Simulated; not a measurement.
# Ni2As2S2, r2SCAN with spin-orbit coupling: a self-consistent calculation at fixed positions

Program: an electronic-structure code (development build), plane waves with its own PAW datasets. The cell is a known structure type with other elements put in, then strained and with its atoms displaced. It was generated, and needn't be a real material.

## Input

Lengths are in Å, energies in eV and positions fractional. Keys for the starting density, mixing and convergence are left out.

```yaml
crystal:
  lattice:
    - [4.561784, 0.083102, -0.001908]
    - [0.099879, 5.613346, 0.001043]
    - [-0.013053, 0.000423, 3.238292]
  atoms:
    - { symbol: Ni, position: [0.273303, 0.000972, 0.256637], spin: 2, spin_axis: [-0.00403, 0.00013, 0.99999] }
    - { symbol: Ni, position: [0.708063, 0.496143, 0.770972], spin: 2, spin_axis: [-0.00403, 0.00013, 0.99999] }
    - { symbol: As, position: [0.028075, 0.356714, 0.283921] }
    - { symbol: As, position: [0.927849, 0.866815, 0.807441] }
    - { symbol: S, position: [0.44479, 0.62779, 0.264164] }
    - { symbol: S, position: [0.558412, 0.117296, 0.754768] }
kpoints:
  mp_grid: { grid: [4, 3, 6], shift: [0.5, 0.5, 0.5] }
magnetization:
  noncollinear: true
  spin_orbit: true
scf:
  occupations: { method: gaussian, width: 0.145 }
hamiltonian:
  pseudopotentials: { kind: paw_fr }
  xc: r2scan
basis:
  ecutwfc: 500
```

## Result

- Free energy: -23222.7705 eV per cell, -3870.4617 eV per atom (its zero depends on the PAW datasets)
- Energy extrapolated to zero smearing: -23222.7542 eV per cell
- Valence electrons: 78
- k-points at the start of the run: 72
- Spin: spinor wavefunctions, with every site's spin moment under 0.01 μB

Electrons near each atom are the smooth valence density's integral over a sphere (radii in Å: Ni 1.38, As 1.40, S 1.32). The spheres may overlap, only waves up to 11 Å⁻¹ are summed, and the values aren't ionic charges.

| Atom | Electrons |
|---|---|
| Ni 1 | 18.49 |
| Ni 2 | 18.63 |
| As 3 | 14.29 |
| As 4 | 14.38 |
| S 5 | 5.72 |
| S 6 | 5.77 |

Long-wave Fourier components of the smooth valence density, as the integral over the cell of the density times exp(-iG·r), in electrons:

| h k l | d, Å | Re | Im |
|---|---|---|---|
| 0 1 0 | 5.611 | 0.84 | -0.81 |
| 1 0 0 | 4.559 | 9.01 | 2.91 |
| 1 1 0 | 3.603 | -1.82 | -23.9 |
| 1 -1 0 | 3.478 | 4.68 | -21.2 |
| 0 0 1 | 3.238 | 2.58 | -0.55 |
| 0 2 0 | 2.805 | 23.4 | 14.7 |
| 0 1 1 | 2.805 | -9.17 | -7.32 |
| 0 1 -1 | 2.804 | 12.0 | 15.0 |
| 1 0 -1 | 2.646 | 32.4 | 6.50 |
| 1 0 1 | 2.635 | -30.8 | 1.44 |
| 1 2 0 | 2.429 | -10.6 | 18.6 |
| 1 1 -1 | 2.412 | 18.3 | -8.30 |
| 1 1 1 | 2.404 | -13.1 | 14.6 |
| 1 -1 -1 | 2.374 | -7.86 | -17.4 |

This state isn't known to be the ground state.
